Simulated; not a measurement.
# Mg6Cl4, LDA: a self-consistent calculation at fixed positions

Program: an electronic-structure code (development build), plane waves with its own PAW datasets. The cell is a known structure type with other elements put in, at an estimated volume. It was generated, and needn't be a real material.

## Input

Lengths are in Å, energies in eV and positions fractional. Keys for the starting density, mixing and convergence are left out.

```yaml
crystal:
  lattice:
    - [6.346114, 0.0, 0.0]
    - [0.0, 6.346114, 0.0]
    - [0.0, 0.0, 6.346114]
  atoms:
    - { symbol: Mg, position: [0.0, 0.5, 0.5] }
    - { symbol: Mg, position: [0.0, 0.5, 0.0] }
    - { symbol: Mg, position: [0.5, 0.0, 0.5] }
    - { symbol: Mg, position: [0.0, 0.0, 0.5] }
    - { symbol: Mg, position: [0.5, 0.0, 0.0] }
    - { symbol: Mg, position: [0.5, 0.5, 0.0] }
    - { symbol: Cl, position: [0.25, 0.25, 0.25] }
    - { symbol: Cl, position: [0.25, 0.75, 0.75] }
    - { symbol: Cl, position: [0.75, 0.75, 0.25] }
    - { symbol: Cl, position: [0.75, 0.25, 0.75] }
kpoints:
  mp_grid: { grid: [3, 3, 3], shift: [0.0, 0.0, 0.0] }
magnetization:
  spin_polarized: false
scf:
  occupations: { method: fermi_dirac, width: 0.0994 }
  lower_state_search: "off"
hamiltonian:
  pseudopotentials: { kind: paw }
  xc: lda
basis:
  ecutwfc: 420
```

## Result

- Free energy: -15588.5605 eV per cell, -1558.8560 eV per atom (its zero depends on the PAW datasets)
- Energy extrapolated to zero smearing: -15588.4762 eV per cell
- Valence electrons: 88
- k-points at the start of the run: 4
- Spin: not polarised

Electrons near each atom are the smooth valence density's integral over a sphere (radii in Å: Mg 1.40, Cl 1.28). The spheres may overlap, only waves up to 11 Å⁻¹ are summed, and the values aren't ionic charges.

| Atom | Electrons |
|---|---|
| Mg 1 | 8.85 |
| Mg 2 | 8.85 |
| Mg 3 | 8.85 |
| Mg 4 | 8.85 |
| Mg 5 | 8.85 |
| Mg 6 | 8.85 |
| Cl 7 | 6.19 |
| Cl 8 | 6.19 |
| Cl 9 | 6.19 |
| Cl 10 | 6.19 |

Long-wave Fourier components of the smooth valence density, as its integral over the cell times exp(-iG·r), in electrons:

| h k l | d, Å | Re | Im |
|---|---|---|---|
| 0 1 1 | 4.487 | -16.5 | 0.00 |
| 0 1 -1 | 4.487 | -16.5 | 0.00 |
| 1 0 1 | 4.487 | -16.5 | 0.00 |
| 1 0 -1 | 4.487 | -16.5 | 0.00 |
| 1 1 0 | 4.487 | -16.5 | 0.00 |
| 1 -1 0 | 4.487 | -16.5 | 0.00 |
| 1 1 1 | 3.664 | 0.00 | 17.4 |
| 1 1 -1 | 3.664 | 0.00 | -17.4 |
| 1 -1 1 | 3.664 | 0.00 | -17.4 |
| 1 -1 -1 | 3.664 | 0.00 | 17.4 |
| 0 0 2 | 3.173 | 28.3 | 0.00 |
| 0 2 0 | 3.173 | 28.3 | 0.00 |
| 2 0 0 | 3.173 | 28.3 | 0.00 |
| 1 1 2 | 2.591 | -13.1 | 0.00 |

This state isn't known to be the ground state.
